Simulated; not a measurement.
# PtCdC6N6, a composed functional: a self-consistent calculation at fixed positions

Program: an electronic-structure code (development build), plane waves with its own PAW datasets. The cell is strained, with displaced atoms. It was generated, and needn't be a real material.

## Input

Lengths are in Å, energies in eV and positions fractional. Keys for the starting density, mixing and convergence are left out.

```yaml
crystal:
  lattice:
    - [0.03848529, 5.55976326, 5.56615852]
    - [5.62532117, -0.00128145, 5.60592526]
    - [5.62336075, 5.59756958, 0.00067897]
  atoms:
    - { symbol: Pt, position: [0.01505652, 0.00577763, 0.97142836] }
    - { symbol: Cd, position: [0.50437873, 0.49890083, 0.48542007] }
    - { symbol: C, position: [0.81202025, 0.1836885, 0.82354031] }
    - { symbol: C, position: [0.81255796, 0.20425409, 0.17778368] }
    - { symbol: C, position: [0.18997664, 0.82525526, 0.18519295] }
    - { symbol: C, position: [0.18329108, 0.81028345, 0.82217337] }
    - { symbol: C, position: [0.8363293, 0.81105269, 0.19047694] }
    - { symbol: C, position: [0.17777413, 0.18415545, 0.82459317] }
    - { symbol: "N", position: [0.70636972, 0.27326223, 0.72567001] }
    - { symbol: "N", position: [0.71261492, 0.2629015, 0.28868722] }
    - { symbol: "N", position: [0.29122913, 0.71602587, 0.27804148] }
    - { symbol: "N", position: [0.28454435, 0.71575774, 0.70186362] }
    - { symbol: "N", position: [0.7090349, 0.70747945, 0.31704274] }
    - { symbol: "N", position: [0.27932934, 0.29800926, 0.70815545] }
kpoints:
  mp_grid: { grid: [3, 3, 3], shift: [0.0, 0.0, 0.5] }
magnetization:
  spin_polarized: false
scf:
  occupations: { method: fermi_dirac }
  lower_state_search: "off"
hamiltonian:
  pseudopotentials: { kind: paw }
  xc: { exchange: rpw86, correlation: lda }
basis:
  ecutwfc: 420
```

## Result

- Free energy: -24971.6040 eV per cell, -1783.6860 eV per atom (its zero depends on the PAW datasets)
- Energy extrapolated to zero smearing: -24971.6040 eV per cell
- Valence electrons: 92
- k-points at the start of the run: 14
- Spin: not polarised

Electrons near each atom are the smooth valence density's integral over a sphere (radii in Å: Pt 1.40, Cd 1.40, C 1.06, N 1.02). The spheres may overlap, only waves up to 11 Å⁻¹ are summed, and the values aren't ionic charges.

| Atom | Electrons |
|---|---|
| Pt 1 | 17.58 |
| Cd 2 | 18.48 |
| C 3 | 4.81 |
| C 4 | 5.36 |
| C 5 | 4.89 |
| C 6 | 4.55 |
| C 7 | 4.13 |
| C 8 | 4.60 |
| N 9 | 5.35 |
| N 10 | 5.81 |
| N 11 | 5.50 |
| N 12 | 5.17 |
| N 13 | 4.99 |
| N 14 | 5.19 |

Long-wave Fourier components of the smooth valence density, as its integral over the cell times exp(-iG·r), in electrons:

| h k l | d, Å | Re | Im |
|---|---|---|---|
| 0 1 0 | 6.471 | 0.15 | -0.99 |
| 1 1 1 | 6.469 | 0.53 | -1.17 |
| 0 0 1 | 6.468 | -0.71 | 1.19 |
| 1 0 0 | 6.410 | -0.17 | -1.23 |
| 0 1 1 | 5.605 | 50.6 | 2.01 |
| 1 1 0 | 5.585 | 51.5 | -1.73 |
| 1 0 1 | 5.579 | 50.8 | 2.02 |
| 1 2 1 | 3.971 | 19.6 | 1.16 |
| 1 1 2 | 3.967 | 19.2 | 3.05 |
| 0 1 -1 | 3.961 | 20.4 | -5.05 |
| 1 0 -1 | 3.942 | 20.7 | -5.81 |
| 1 -1 0 | 3.941 | 19.3 | -0.88 |
| 2 1 1 | 3.933 | 20.5 | 1.45 |
| 1 2 2 | 3.388 | -1.56 | 0.65 |

This state isn't known to be the ground state.
